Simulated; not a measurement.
# Co2O6BaTb, PBE: a self-consistent calculation at fixed positions

Program: an electronic-structure code (development build), plane waves with its own PAW datasets. The cell is a known structure type with other elements put in, at an estimated volume. It was generated, and needn't be a real material.

## Input

Lengths are in Å, energies in eV and positions fractional. Keys for the starting density, mixing and convergence are left out.

```yaml
crystal:
  lattice:
    - [3.85630929, 0.0, 0.0]
    - [0.0, 3.85630929, 0.0]
    - [0.0, 0.0, 7.53026975]
  atoms:
    - { symbol: Co, position: [0.5, 0.5, 0.25], spin: 3.0 }
    - { symbol: Co, position: [0.5, 0.5, 0.75], spin: 3.0 }
    - { symbol: O, position: [0.5, 0.0, 0.2217] }
    - { symbol: O, position: [0.0, 0.5, 0.2217] }
    - { symbol: O, position: [0.5, 0.0, 0.7783] }
    - { symbol: O, position: [0.0, 0.5, 0.7783] }
    - { symbol: Ba, position: [0.0, 0.0, 0.0] }
    - { symbol: Tb, position: [0.0, 0.0, 0.5], spin: 6.0 }
    - { symbol: O, position: [0.5, 0.5, 0.0] }
    - { symbol: O, position: [0.5, 0.5, 0.5] }
kpoints:
  mp_grid: { grid: [5, 5, 3], shift: [0.5, 0.5, 0.0] }
magnetization:
  spin_polarized: true
scf:
  occupations: { method: fermi_dirac }
hamiltonian:
  pseudopotentials: { kind: paw }
  xc: pbe
basis:
  ecutwfc: 420
```

## Result

- Free energy: -29551.5252 eV per cell, -2955.1525 eV per atom (its zero depends on the PAW datasets)
- Energy extrapolated to zero smearing: -29551.3459 eV per cell
- Valence electrons: 99
- k-points at the start of the run: 38 (the crystal's symmetry wasn't imposed)
- Spin: collinear
- Total spin moment of the cell: about 10.2 μB

Electrons near each atom are the smooth valence density's integral over a sphere (radii in Å: Co 1.39, O 0.95, Ba 1.40, Tb 1.40). The spheres may overlap, only waves up to 11 Å⁻¹ are summed, and the values aren't ionic charges. The spin moments are the program's own, from other spheres that don't overlap.

| Atom | Electrons | Spin moment, μB |
|---|---|---|
| Co 1 | 17.71 | 1.60 |
| Co 2 | 17.71 | 1.60 |
| O 3 | 5.66 | 0.12 |
| O 4 | 5.66 | 0.12 |
| O 5 | 5.66 | 0.12 |
| O 6 | 5.66 | 0.12 |
| Ba 7 | 7.60 | 0.04 |
| Tb 8 | 16.47 | 5.75 |
| O 9 | 5.66 | 0.25 |
| O 10 | 5.69 | 0.09 |

Long-wave Fourier components of the smooth valence density, as its integral over the cell times exp(-iG·r), in electrons:

| h k l | d, Å | Re | Im |
|---|---|---|---|
| 0 0 1 | 7.530 | -4.63 | 0.00 |
| 0 1 0 | 3.856 | -19.0 | 0.00 |
| 1 0 0 | 3.856 | -19.0 | 0.00 |
| 0 0 2 | 3.765 | -17.8 | 0.00 |
| 0 1 1 | 3.432 | -8.16 | 0.00 |
| 0 1 -1 | 3.432 | -8.16 | 0.00 |
| 1 0 1 | 3.432 | -8.16 | 0.00 |
| 1 0 -1 | 3.432 | -8.16 | 0.00 |
| 1 1 0 | 2.727 | 28.6 | 0.00 |
| 1 -1 0 | 2.727 | 28.6 | 0.00 |
| 0 1 2 | 2.694 | 28.4 | 0.00 |
| 0 1 -2 | 2.694 | 28.4 | 0.00 |
| 1 0 2 | 2.694 | 28.4 | 0.00 |
| 1 0 -2 | 2.694 | 28.4 | 0.00 |

This state isn't known to be the ground state. An open f shell has many self-consistent states, and a run often ends in a higher one.
